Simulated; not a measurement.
# Cd6Lu2, a composed functional: a self-consistent calculation at fixed positions

Program: an electronic-structure code (development build), plane waves with its own PAW datasets. The cell is strained, with displaced atoms. It was generated, and needn't be a real material.

## Input

Lengths are in Å, energies in eV and positions fractional. Keys for the starting density, mixing and convergence are left out.

```yaml
crystal:
  lattice:
    - [3.58827, 5.335602, 0.024232]
    - [3.618105, -5.355857, 0.002913]
    - [-0.018139, -0.009671, -4.857381]
  atoms:
    - { symbol: Cd, position: [0.331873, 0.217266, 0.690519] }
    - { symbol: Cd, position: [0.734863, 0.927805, 0.245627] }
    - { symbol: Cd, position: [0.068058, 0.287203, 0.212044] }
    - { symbol: Cd, position: [0.887525, 0.716778, 0.720549] }
    - { symbol: Lu, position: [0.285715, 0.618733, 0.743984] }
    - { symbol: Lu, position: [0.63018, 0.321901, 0.232992] }
    - { symbol: Cd, position: [0.861452, 0.150889, 0.779349] }
    - { symbol: Cd, position: [0.162943, 0.798947, 0.336868] }
kpoints:
  mp_grid: { grid: [3, 3, 4], shift: [0.0, 0.0, 0.5] }
magnetization:
  spin_polarized: false
scf:
  occupations: { method: gaussian, width: 0.0128 }
  lower_state_search: "off"
hamiltonian:
  pseudopotentials: { kind: paw }
  xc:
    exchange: { pbe: { weight: 1.0, kappa: 1.215, mu: 0.1062 } }
    correlation: pbe
basis:
  ecutwfc: 420
```

## Result

- Free energy: -78115.8418 eV per cell, -9764.4802 eV per atom (its zero depends on the PAW datasets)
- Energy extrapolated to zero smearing: -78115.8410 eV per cell
- Valence electrons: 170
- k-points at the start of the run: 18
- Spin: not polarised

Electrons near each atom are the smooth valence density's integral over a sphere (radii in Å: Cd 1.40, Lu 1.40). The spheres may overlap, only waves up to 11 Å⁻¹ are summed, and the values aren't ionic charges.

| Atom | Electrons |
|---|---|
| Cd 1 | 18.89 |
| Cd 2 | 18.92 |
| Cd 3 | 19.04 |
| Cd 4 | 18.87 |
| Lu 5 | 22.91 |
| Lu 6 | 22.78 |
| Cd 7 | 18.97 |
| Cd 8 | 18.94 |

Long-wave Fourier components of the smooth valence density, as its integral over the cell times exp(-iG·r), in electrons:

| h k l | d, Å | Re | Im |
|---|---|---|---|
| 0 1 0 | 5.991 | 1.60 | -12.0 |
| 1 0 0 | 5.960 | 20.0 | -0.68 |
| 1 -1 0 | 5.346 | -3.46 | 8.90 |
| 0 0 1 | 4.857 | -9.09 | 1.34 |
| 1 0 -1 | 3.781 | -21.3 | 9.12 |
| 0 1 -1 | 3.780 | 11.9 | -1.35 |
| 0 1 1 | 3.766 | -16.1 | -24.4 |
| 1 0 1 | 3.750 | 21.9 | 17.2 |
| 1 1 0 | 3.603 | 19.8 | 33.4 |
| 1 -1 -1 | 3.602 | 6.64 | 4.36 |
| 1 -1 1 | 3.588 | -7.64 | 27.5 |
| 1 -2 0 | 3.202 | 2.51 | 20.4 |
| 2 -1 0 | 3.187 | 1.32 | 25.7 |
| 0 2 0 | 2.996 | -52.7 | -2.78 |

This state isn't known to be the ground state.
